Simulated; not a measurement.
# Bi4Nd2Au2, PBE: a self-consistent calculation at fixed positions

Program: an electronic-structure code (development build), plane waves with its own PAW datasets. The cell matches entry 1561800 of the Crystallography Open Database, at 0.997 times its volume per atom.

## Input

Lengths are in Å, energies in eV and positions fractional. Keys for the starting density, mixing and convergence are left out.

```yaml
crystal:
  lattice:
    - [4.597697, 0.0, 0.0]
    - [0.0, 4.597697, 0.0]
    - [0.0, 0.0, 9.849781]
  atoms:
    - { symbol: Bi, position: [0.25, 0.25, 0.8174] }
    - { symbol: Bi, position: [0.75, 0.75, 0.1826] }
    - { symbol: Nd, position: [0.75, 0.75, 0.7617] }
    - { symbol: Nd, position: [0.25, 0.25, 0.2383] }
    - { symbol: Bi, position: [0.75, 0.25, 0.5] }
    - { symbol: Bi, position: [0.25, 0.75, 0.5] }
    - { symbol: Au, position: [0.75, 0.25, 0.0] }
    - { symbol: Au, position: [0.25, 0.75, 0.0] }
kpoints:
  mp_grid: { grid: [4, 4, 2], shift: [0.5, 0.5, 0.5] }
magnetization:
  spin_polarized: false
scf:
  occupations: { method: fermi_dirac }
  lower_state_search: "off"
hamiltonian:
  pseudopotentials: { kind: paw }
  xc: pbe
basis:
  ecutwfc: 420
```

## Result

- Free energy: -90548.3456 eV per cell, -11318.5432 eV per atom (its zero depends on the PAW datasets)
- Energy extrapolated to zero smearing: -90547.7598 eV per cell
- Valence electrons: 126
- k-points at the start of the run: 3
- Spin: not polarised

Electrons near each atom are the smooth valence density's integral over a sphere (radii in Å: Bi 1.40, Nd 1.40, Au 1.40). The spheres may overlap, only waves up to 11 Å⁻¹ are summed, and the values aren't ionic charges.

| Atom | Electrons |
|---|---|
| Bi 1 | 12.94 |
| Bi 2 | 12.94 |
| Nd 3 | 11.53 |
| Nd 4 | 11.53 |
| Bi 5 | 12.87 |
| Bi 6 | 12.87 |
| Au 7 | 17.89 |
| Au 8 | 17.89 |

Long-wave Fourier components of the smooth valence density, as its integral over the cell times exp(-iG·r), in electrons:

| h k l | d, Å | Re | Im |
|---|---|---|---|
| 0 0 1 | 9.850 | 21.6 | 0.00 |
| 0 0 2 | 4.925 | 19.1 | 0.00 |
| 0 1 1 | 4.166 | 1.00 | 0.00 |
| 0 1 -1 | 4.166 | -1.00 | 0.00 |
| 1 0 1 | 4.166 | 1.00 | 0.00 |
| 1 0 -1 | 4.166 | -1.00 | 0.00 |
| 0 1 2 | 3.361 | 11.0 | 0.00 |
| 0 1 -2 | 3.361 | -11.0 | 0.00 |
| 1 0 2 | 3.361 | 11.0 | 0.00 |
| 1 0 -2 | 3.361 | -11.0 | 0.00 |
| 0 0 3 | 3.283 | -11.8 | 0.00 |
| 1 1 0 | 3.251 | 10.8 | 0.00 |
| 1 -1 0 | 3.251 | -10.8 | 0.00 |
| 1 1 1 | 3.087 | 0.09 | 0.00 |

This state isn't known to be the ground state.
